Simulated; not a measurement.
# K4Os2Br11, PBE +U: a self-consistent calculation at fixed positions

Program: an electronic-structure code (development build), plane waves with its own PAW datasets. The cell is a crystal's, with a point defect. It was generated, and needn't be a real material.

## Input

Lengths are in Å, energies in eV and positions fractional. Keys for the starting density, mixing and convergence are left out.

```yaml
crystal:
  lattice:
    - [-5.298266, 10.126266, 5.2065]
    - [5.249805, -0.022469, 5.202976]
    - [5.157624, 4.957956, 0.069712]
  atoms:
    - { symbol: K, position: [0.124403, 0.352466, 0.275276] }
    - { symbol: K, position: [0.63015, 0.869604, 0.252579] }
    - { symbol: K, position: [0.387187, 0.142196, 0.720562] }
    - { symbol: K, position: [0.878465, 0.627413, 0.759936] }
    - { symbol: Os, position: [0.98891, 0.006767, 0.997929], spin: 2.0 }
    - { symbol: Os, position: [0.504956, 0.504684, 0.992191], spin: -2.0 }
    - { symbol: Br, position: [0.386944, 0.632221, 0.223718] }
    - { symbol: Br, position: [0.863542, 0.10721, 0.259313] }
    - { symbol: Br, position: [0.128855, 0.875191, 0.246444] }
    - { symbol: Br, position: [0.636607, 0.378553, 0.236622] }
    - { symbol: Br, position: [0.125553, 0.887811, 0.736249] }
    - { symbol: Br, position: [0.623824, 0.363445, 0.738195] }
    - { symbol: Br, position: [0.372468, 0.601705, 0.772525] }
    - { symbol: Br, position: [0.89301, 0.132896, 0.754686] }
    - { symbol: Br, position: [0.105776, 0.365239, 0.750431] }
    - { symbol: Br, position: [0.382691, 0.108282, 0.263234] }
    - { symbol: Br, position: [0.8877, 0.637353, 0.241665] }
kpoints:
  mp_grid: { grid: [2, 3, 3], shift: [0.0, 0.0, 0.0] }
magnetization:
  spin_polarized: true
scf:
  occupations: { method: fermi_dirac, width: 0.0663 }
hamiltonian:
  pseudopotentials: { kind: paw }
  xc: pbe
  hubbard:
    projectors: all-electron-ortho-atomic
    sites: [{ species: Os, l: d, u: 2.66, j: 0.47 }]
total_charge: 1
basis:
  ecutwfc: 420
```

## Result

- Free energy: -59548.6544 eV per cell, -3502.8620 eV per atom (its zero depends on the PAW datasets)
- Energy extrapolated to zero smearing: -59548.6218 eV per cell
- Valence electrons: 144
- k-points at the start of the run: 10
- Spin: collinear
- Total spin moment of the cell: about 0.0 μB

Electrons near each atom are the smooth valence density's integral over a sphere (radii in Å: K 1.40, Os 1.40, Br 1.40). The spheres may overlap, only waves up to 11 Å⁻¹ are summed, and the values aren't ionic charges. The spin moments are the program's own, from other spheres that don't overlap.

| Atom | Electrons | Spin moment, μB |
|---|---|---|
| K 1 | 7.79 | 0.00 |
| K 2 | 7.78 | 0.00 |
| K 3 | 7.78 | 0.00 |
| K 4 | 7.78 | 0.00 |
| Os 5 | 14.81 | 1.18 |
| Os 6 | 14.42 | -1.63 |
| Br 7 | 6.08 | -0.01 |
| Br 8 | 6.07 | 0.03 |
| Br 9 | 6.03 | 0.06 |
| Br 10 | 6.06 | -0.05 |
| Br 11 | 6.02 | 0.01 |
| Br 12 | 6.03 | 0.01 |
| Br 13 | 6.09 | -0.06 |
| Br 14 | 6.36 | 0.13 |
| Br 15 | 6.12 | 0.05 |
| Br 16 | 5.98 | 0.03 |
| Br 17 | 6.13 | 0.07 |

Long-wave Fourier components of the smooth valence density, as its integral over the cell times exp(-iG·r), in electrons:

| h k l | d, Å | Re | Im |
|---|---|---|---|
| 1 0 0 | 11.946 | 5.35 | -2.02 |
| 0 1 1 | 6.252 | 4.29 | -3.43 |
| 0 1 0 | 6.231 | -2.64 | -5.46 |
| 1 0 1 | 6.019 | 4.17 | 7.09 |
| 2 0 0 | 5.973 | 30.8 | 6.31 |
| 1 -1 0 | 5.967 | 28.6 | -4.51 |
| 1 1 1 | 5.933 | 29.2 | 5.99 |
| 0 0 1 | 5.827 | 25.8 | -4.89 |
| 1 -1 -1 | 5.215 | 13.0 | 1.85 |
| 1 1 0 | 5.168 | 23.6 | -0.62 |
| 2 0 1 | 5.015 | 12.8 | 7.34 |
| 2 -1 0 | 4.744 | 3.79 | 5.89 |
| 2 1 1 | 4.701 | 0.46 | -1.16 |
| 1 0 -1 | 4.697 | -4.32 | -1.18 |

This state isn't known to be the ground state.
